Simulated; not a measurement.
# Fe3Se3, PBE: a self-consistent calculation at fixed positions

Program: an electronic-structure code (development build), plane waves with its own PAW datasets. The cell is a known structure type with other elements put in, then strained and with its atoms displaced. It was generated, and needn't be a real material.

## Input

Lengths are in Å, energies in eV and positions fractional. Keys for the starting density, mixing and convergence are left out.

```yaml
crystal:
  lattice:
    - [3.852336, 0.022215, -0.068417]
    - [-1.90693, 3.326379, 0.101893]
    - [-0.15674, 0.17905, 8.730413]
  atoms:
    - { symbol: Fe, position: [0.696198, 0.993646, 0.686632] }
    - { symbol: Fe, position: [0.989565, 0.706276, 0.345194] }
    - { symbol: Fe, position: [0.228707, 0.214298, 0.99911] }
    - { symbol: Se, position: [0.552437, 0.058387, 0.192794] }
    - { symbol: Se, position: [0.980119, 0.500898, 0.837948] }
    - { symbol: Se, position: [0.503889, 0.509774, 0.464327] }
kpoints:
  mp_grid: { grid: [5, 5, 2], shift: [0.5, 0.0, 0.5] }
magnetization:
  spin_polarized: false
scf:
  occupations: { method: fermi_dirac }
  lower_state_search: "off"
hamiltonian:
  pseudopotentials: { kind: paw }
  xc: pbe
basis:
  ecutwfc: 420
```

## Result

- Free energy: -29843.7057 eV per cell, -4973.9509 eV per atom (its zero depends on the PAW datasets)
- Energy extrapolated to zero smearing: -29843.4524 eV per cell
- Valence electrons: 96
- k-points at the start of the run: 25
- Spin: not polarised

Electrons near each atom are the smooth valence density's integral over a sphere (radii in Å: Fe 1.40, Se 1.40). The spheres may overlap, only waves up to 11 Å⁻¹ are summed, and the values aren't ionic charges.

| Atom | Electrons |
|---|---|
| Fe 1 | 15.41 |
| Fe 2 | 16.18 |
| Fe 3 | 15.55 |
| Se 4 | 15.14 |
| Se 5 | 15.24 |
| Se 6 | 15.49 |

Long-wave Fourier components of the smooth valence density, as the integral over the cell of the density times exp(-iG·r), in electrons:

| h k l | d, Å | Re | Im |
|---|---|---|---|
| 0 0 1 | 8.721 | -0.74 | -3.13 |
| 0 0 2 | 4.360 | -4.82 | 11.8 |
| 1 0 0 | 3.353 | -1.34 | 5.75 |
| 0 1 0 | 3.335 | -0.90 | -3.06 |
| 1 -1 0 | 3.317 | -5.51 | -2.90 |
| 0 1 1 | 3.159 | 14.0 | -23.4 |
| 1 -1 -1 | 3.154 | 12.7 | 2.37 |
| 1 0 -1 | 3.141 | 16.6 | -23.2 |
| 1 0 1 | 3.118 | 2.22 | -6.09 |
| 0 1 -1 | 3.073 | 3.18 | -16.6 |
| 1 -1 1 | 3.048 | -24.7 | -2.71 |
| 0 0 3 | 2.907 | 4.33 | -7.19 |
| 1 -1 -2 | 2.708 | 17.1 | -5.50 |
| 0 1 2 | 2.703 | -27.6 | -41.1 |

This state isn't known to be the ground state. Spin polarisation was switched off, and a magnetic state may lie much lower.
